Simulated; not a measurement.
# Ti4Zr6P6, r2SCAN: a self-consistent calculation at fixed positions

Program: an electronic-structure code (development build), plane waves with its own PAW datasets. The cell is a known structure type with other elements put in, at an estimated volume. It was generated, and needn't be a real material.

## Input

Lengths are in Å, energies in eV and positions fractional. Keys for the starting density, mixing and convergence are left out.

```yaml
crystal:
  lattice:
    - [7.946465, 0.0, 0.0]
    - [-3.973233, 6.881845, 0.0]
    - [0.0, 0.0, 5.526759]
  atoms:
    - { symbol: Ti, position: [0.3333, 0.6667, 0.0] }
    - { symbol: Ti, position: [0.6666, 0.3333, 0.5] }
    - { symbol: Ti, position: [0.6667, 0.3333, 0.0] }
    - { symbol: Ti, position: [0.3334, 0.6667, 0.5] }
    - { symbol: Zr, position: [0.239, 0.0, 0.25] }
    - { symbol: Zr, position: [0.239, 0.239, 0.75] }
    - { symbol: Zr, position: [0.0, 0.239, 0.25] }
    - { symbol: Zr, position: [0.761, 0.0, 0.75] }
    - { symbol: Zr, position: [0.761, 0.761, 0.25] }
    - { symbol: Zr, position: [0.0, 0.761, 0.75] }
    - { symbol: P, position: [0.61, 0.0, 0.25] }
    - { symbol: P, position: [0.61, 0.61, 0.75] }
    - { symbol: P, position: [0.0, 0.61, 0.25] }
    - { symbol: P, position: [0.39, 0.0, 0.75] }
    - { symbol: P, position: [0.39, 0.39, 0.25] }
    - { symbol: P, position: [0.0, 0.39, 0.75] }
kpoints:
  mp_grid: { grid: [3, 3, 3], shift: [0.0, 0.0, 0.5] }
magnetization:
  spin_polarized: false
scf:
  occupations: { method: fermi_dirac, width: 0.1212 }
  lower_state_search: "off"
hamiltonian:
  pseudopotentials: { kind: paw }
  xc: r2scan
basis:
  ecutwfc: 500
```

## Result

- Free energy: -39759.9770 eV per cell, -2484.9986 eV per atom (its zero depends on the PAW datasets)
- Energy extrapolated to zero smearing: -39759.6246 eV per cell
- Valence electrons: 150
- k-points at the start of the run: 10
- Spin: not polarised

Electrons near each atom are the smooth valence density's integral over a sphere (radii in Å: Ti 1.40, Zr 1.40, P 1.39). The spheres may overlap, only waves up to 11 Å⁻¹ are summed, and the values aren't ionic charges.

| Atom | Electrons |
|---|---|
| Ti 1 | 10.78 |
| Ti 2 | 10.78 |
| Ti 3 | 10.78 |
| Ti 4 | 10.78 |
| Zr 5 | 9.96 |
| Zr 6 | 9.96 |
| Zr 7 | 9.96 |
| Zr 8 | 9.96 |
| Zr 9 | 9.96 |
| Zr 10 | 9.96 |
| P 11 | 4.61 |
| P 12 | 4.61 |
| P 13 | 4.61 |
| P 14 | 4.61 |
| P 15 | 4.61 |
| P 16 | 4.61 |

Long-wave Fourier components of the smooth valence density, as its integral over the cell times exp(-iG·r), in electrons:

| h k l | d, Å | Re | Im |
|---|---|---|---|
| 0 1 0 | 6.882 | -2.49 | 0.00 |
| 1 -1 0 | 6.882 | -2.50 | 0.00 |
| 1 0 0 | 6.882 | -2.50 | 0.00 |
| 1 1 0 | 3.973 | 14.5 | 0.00 |
| 1 -2 0 | 3.973 | 14.5 | 0.00 |
| 2 -1 0 | 3.973 | 14.5 | 0.00 |
| 0 2 0 | 3.441 | -23.2 | 0.00 |
| 2 -2 0 | 3.441 | -23.2 | 0.00 |
| 2 0 0 | 3.441 | -23.2 | 0.00 |
| 1 1 1 | 3.226 | -14.3 | 0.00 |
| 1 1 -1 | 3.226 | 14.3 | 0.00 |
| 1 -2 1 | 3.226 | -14.3 | 0.00 |
| 1 -2 -1 | 3.226 | 14.3 | 0.00 |
| 2 -1 1 | 3.226 | 14.3 | 0.00 |

This state isn't known to be the ground state.
